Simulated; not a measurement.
# Na4Y2Se6, r2SCAN: a self-consistent calculation at fixed positions

Program: an electronic-structure code (development build), plane waves with its own PAW datasets. The cell is a known structure type with other elements put in, then strained and with its atoms displaced. It was generated, and needn't be a real material.

## Input

Lengths are in Å, energies in eV and positions fractional. Keys for the starting density, mixing and convergence are left out.

```yaml
crystal:
  lattice:
    - [7.110274, -0.087431, -0.121683]
    - [3.630953, -6.265028, -0.064823]
    - [2.523189, -0.034096, -7.206338]
  atoms:
    - { symbol: Na, position: [0.969595, 0.011927, 0.988921] }
    - { symbol: Na, position: [0.186201, 0.666277, 0.503842] }
    - { symbol: Na, position: [0.912688, 0.311389, 0.495696] }
    - { symbol: "Y", position: [0.671269, 0.660059, 0.017097] }
    - { symbol: "Y", position: [0.302864, 0.32668, 0.00901] }
    - { symbol: Na, position: [0.53882, 0.982851, 0.487054] }
    - { symbol: Se, position: [0.893961, 0.649291, 0.2617] }
    - { symbol: Se, position: [0.471316, 0.613656, 0.791126] }
    - { symbol: Se, position: [0.130749, 0.316731, 0.762937] }
    - { symbol: Se, position: [0.497226, 0.46281, 0.228284] }
    - { symbol: Se, position: [0.313227, 0.941569, 0.23801] }
    - { symbol: Se, position: [0.66729, 0.048367, 0.765073] }
kpoints:
  mp_grid: { grid: [3, 3, 3], shift: [0.0, 0.5, 0.0] }
magnetization:
  spin_polarized: false
scf:
  occupations: { method: gaussian, width: 0.0599 }
  lower_state_search: "off"
hamiltonian:
  pseudopotentials: { kind: paw }
  xc: r2scan
basis:
  ecutwfc: 500
```

## Result

- Free energy: -46557.9002 eV per cell, -3879.8250 eV per atom (its zero depends on the PAW datasets)
- Energy extrapolated to zero smearing: -46557.8894 eV per cell
- Valence electrons: 154
- k-points at the start of the run: 14
- Spin: not polarised

Electrons near each atom are the smooth valence density's integral over a sphere (radii in Å: Na 1.40, Y 1.40, Se 1.40). The spheres may overlap, only waves up to 11 Å⁻¹ are summed, and the values aren't ionic charges.

| Atom | Electrons |
|---|---|
| Na 1 | 8.17 |
| Na 2 | 8.33 |
| Na 3 | 8.24 |
| Y 4 | 9.09 |
| Y 5 | 8.88 |
| Na 6 | 8.26 |
| Se 7 | 15.10 |
| Se 8 | 15.02 |
| Se 9 | 15.09 |
| Se 10 | 15.21 |
| Se 11 | 15.15 |
| Se 12 | 15.07 |

Long-wave Fourier components of the smooth valence density, as its integral over the cell times exp(-iG·r), in electrons:

| h k l | d, Å | Re | Im |
|---|---|---|---|
| 0 0 1 | 7.162 | 10.4 | -1.99 |
| 0 1 0 | 6.220 | -12.1 | 4.95 |
| 1 1 0 | 5.934 | -8.69 | -5.71 |
| 1 0 0 | 5.823 | -17.0 | -5.53 |
| 1 1 1 | 5.474 | -5.37 | -3.76 |
| 1 0 1 | 5.384 | -10.9 | -0.69 |
| 0 1 1 | 4.698 | 17.7 | 5.26 |
| 0 1 -1 | 4.695 | -23.5 | -7.71 |
| 1 1 -1 | 4.003 | 14.0 | 0.52 |
| 1 0 -1 | 3.969 | -3.27 | 1.09 |
| 1 1 2 | 3.596 | 3.33 | 1.88 |
| 0 0 2 | 3.581 | -29.7 | 7.11 |
| 1 0 2 | 3.570 | 16.2 | 4.44 |
| 1 2 0 | 3.558 | -5.88 | 12.0 |

This state isn't known to be the ground state.
